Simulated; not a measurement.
# O8Hf4, PBE: a self-consistent calculation at fixed positions

Program: an electronic-structure code (development build), plane waves with its own PAW datasets. The cell matches entry 1528988 of the Crystallography Open Database, at 1.026 times its volume per atom.

## Input

Lengths are in Å, energies in eV and positions fractional. Keys for the starting density, mixing and convergence are left out.

```yaml
crystal:
  lattice:
    - [5.161901, 0.0, 0.0]
    - [0.0, 5.230182, 0.0]
    - [-0.866025, 0.0, 5.258593]
  atoms:
    - { symbol: O, position: [0.4487, 0.7581, 0.4801] }
    - { symbol: O, position: [0.5513, 0.2581, 0.0199] }
    - { symbol: O, position: [0.5513, 0.2419, 0.5199] }
    - { symbol: O, position: [0.4487, 0.7419, 0.9801] }
    - { symbol: Hf, position: [0.2755, 0.0397, 0.208] }
    - { symbol: Hf, position: [0.7245, 0.5397, 0.292] }
    - { symbol: Hf, position: [0.7245, 0.9603, 0.792] }
    - { symbol: Hf, position: [0.2755, 0.4603, 0.708] }
    - { symbol: O, position: [0.0742, 0.3316, 0.3467] }
    - { symbol: O, position: [0.9258, 0.8316, 0.1533] }
    - { symbol: O, position: [0.9258, 0.6684, 0.6533] }
    - { symbol: O, position: [0.0742, 0.1684, 0.8467] }
kpoints:
  mp_grid: { grid: [4, 4, 4], shift: [0.5, 0.5, 0.0] }
magnetization:
  spin_polarized: false
scf:
  occupations: { method: fermi_dirac }
  lower_state_search: "off"
hamiltonian:
  pseudopotentials: { kind: paw }
  xc: pbe
basis:
  ecutwfc: 420
```

## Result

- Free energy: -67446.6914 eV per cell, -5620.5576 eV per atom (its zero depends on the PAW datasets)
- Energy extrapolated to zero smearing: -67446.6914 eV per cell
- Valence electrons: 152
- k-points at the start of the run: 16
- Spin: not polarised

Electrons near each atom are the smooth valence density's integral over a sphere (radii in Å: O 0.95, Hf 1.40). The spheres may overlap, only waves up to 11 Å⁻¹ are summed, and the values aren't ionic charges.

| Atom | Electrons |
|---|---|
| O 1 | 5.78 |
| O 2 | 5.78 |
| O 3 | 5.78 |
| O 4 | 5.78 |
| Hf 5 | 24.23 |
| Hf 6 | 24.23 |
| Hf 7 | 24.23 |
| Hf 8 | 24.23 |
| O 9 | 5.81 |
| O 10 | 5.81 |
| O 11 | 5.81 |
| O 12 | 5.81 |

Long-wave Fourier components of the smooth valence density, as its integral over the cell times exp(-iG·r), in electrons:

| h k l | d, Å | Re | Im |
|---|---|---|---|
| 1 0 0 | 5.093 | -15.1 | 0.00 |
| 0 1 1 | 3.708 | 24.4 | 0.00 |
| 0 1 -1 | 3.708 | 24.4 | 0.00 |
| 1 1 0 | 3.649 | -20.3 | 0.00 |
| 1 -1 0 | 3.649 | 20.3 | 0.00 |
| 1 1 -1 | 3.176 | 65.6 | 0.00 |
| 1 -1 -1 | 3.176 | 65.6 | 0.00 |
| 1 1 1 | 2.847 | -56.1 | 0.00 |
| 1 -1 1 | 2.847 | -56.1 | 0.00 |
| 0 0 2 | 2.629 | -44.5 | 0.00 |
| 0 2 0 | 2.615 | 30.3 | 0.00 |
| 2 0 0 | 2.547 | -36.0 | 0.00 |
| 1 0 -2 | 2.508 | 11.2 | 0.00 |
| 0 1 2 | 2.349 | 1.34 | 0.00 |

This state isn't known to be the ground state.
